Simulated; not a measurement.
# PdScTe2, a composed functional: a self-consistent calculation at fixed positions

Program: an electronic-structure code (development build), plane waves with its own PAW datasets. The cell is a known structure type with other elements put in, then strained and with its atoms displaced. It was generated, and needn't be a real material.

## Input

Lengths are in Å, energies in eV and positions fractional. Keys for the starting density, mixing and convergence are left out.

```yaml
crystal:
  lattice:
    - [4.371205, -0.046492, -0.073636]
    - [-2.225866, 3.717437, 0.139358]
    - [-2.330041, 1.465311, 7.397375]
  atoms:
    - { symbol: Pd, position: [0.008322, 0.003967, 0.000836] }
    - { symbol: Sc, position: [0.43033, 0.473883, 0.495501] }
    - { symbol: Te, position: [0.191465, 0.743099, 0.7437] }
    - { symbol: Te, position: [0.775255, 0.299789, 0.24622] }
kpoints:
  mp_grid: { grid: [3, 3, 2], shift: [0, 0, 0] }
magnetization:
  spin_polarized: false
scf:
  occupations: { method: fermi_dirac, width: 0.0861 }
hamiltonian:
  pseudopotentials: { kind: paw }
  xc:
    exchange: pbe
    correlation: pbe
    exx: { coeff: 0.136, omega: 0.166 }
basis:
  ecutwfc: 420
```

## Result

The hybrid ran on the mesh above. Its free energy and density were then corrected to a 5×5×3 mesh, by adding the change that a PBE run showed between the two meshes.

- Free energy: -23076.9105 eV per cell, -5769.2276 eV per atom (its zero depends on the PAW datasets)
- Valence electrons: 61
- k-points at the start of the run: 10
- Spin: not polarised

Electrons near each atom are the smooth valence density's integral over a sphere (radii in Å: Pd 1.40, Sc 1.40, Te 1.40). The spheres may overlap, only waves up to 11 Å⁻¹ are summed, and the values aren't ionic charges.

| Atom | Electrons |
|---|---|
| Pd 1 | 16.99 |
| Sc 2 | 9.26 |
| Te 3 | 14.07 |
| Te 4 | 14.10 |

Long-wave Fourier components of the smooth valence density, as its integral over the cell times exp(-iG·r), in electrons:

| h k l | d, Å | Re | Im |
|---|---|---|---|
| 0 0 1 | 7.315 | 6.76 | -0.36 |
| 1 -1 -1 | 3.774 | 4.75 | -2.44 |
| 1 0 0 | 3.674 | 12.6 | -3.16 |
| 0 0 2 | 3.657 | -1.36 | -1.14 |
| 0 1 0 | 3.605 | 2.44 | -0.99 |
| 0 1 1 | 3.557 | -0.94 | 3.17 |
| 1 0 -1 | 3.529 | -1.15 | 0.71 |
| 1 -1 0 | 3.522 | -0.86 | -3.52 |
| 1 -1 -2 | 3.208 | 38.2 | 4.66 |
| 1 0 1 | 3.082 | 35.7 | 4.63 |
| 0 1 -1 | 2.985 | 35.9 | -2.42 |
| 0 1 2 | 2.905 | 9.07 | -2.02 |
| 1 0 -2 | 2.841 | 1.37 | -2.90 |
| 1 -1 1 | 2.791 | 7.14 | -1.65 |

This state isn't known to be the ground state.
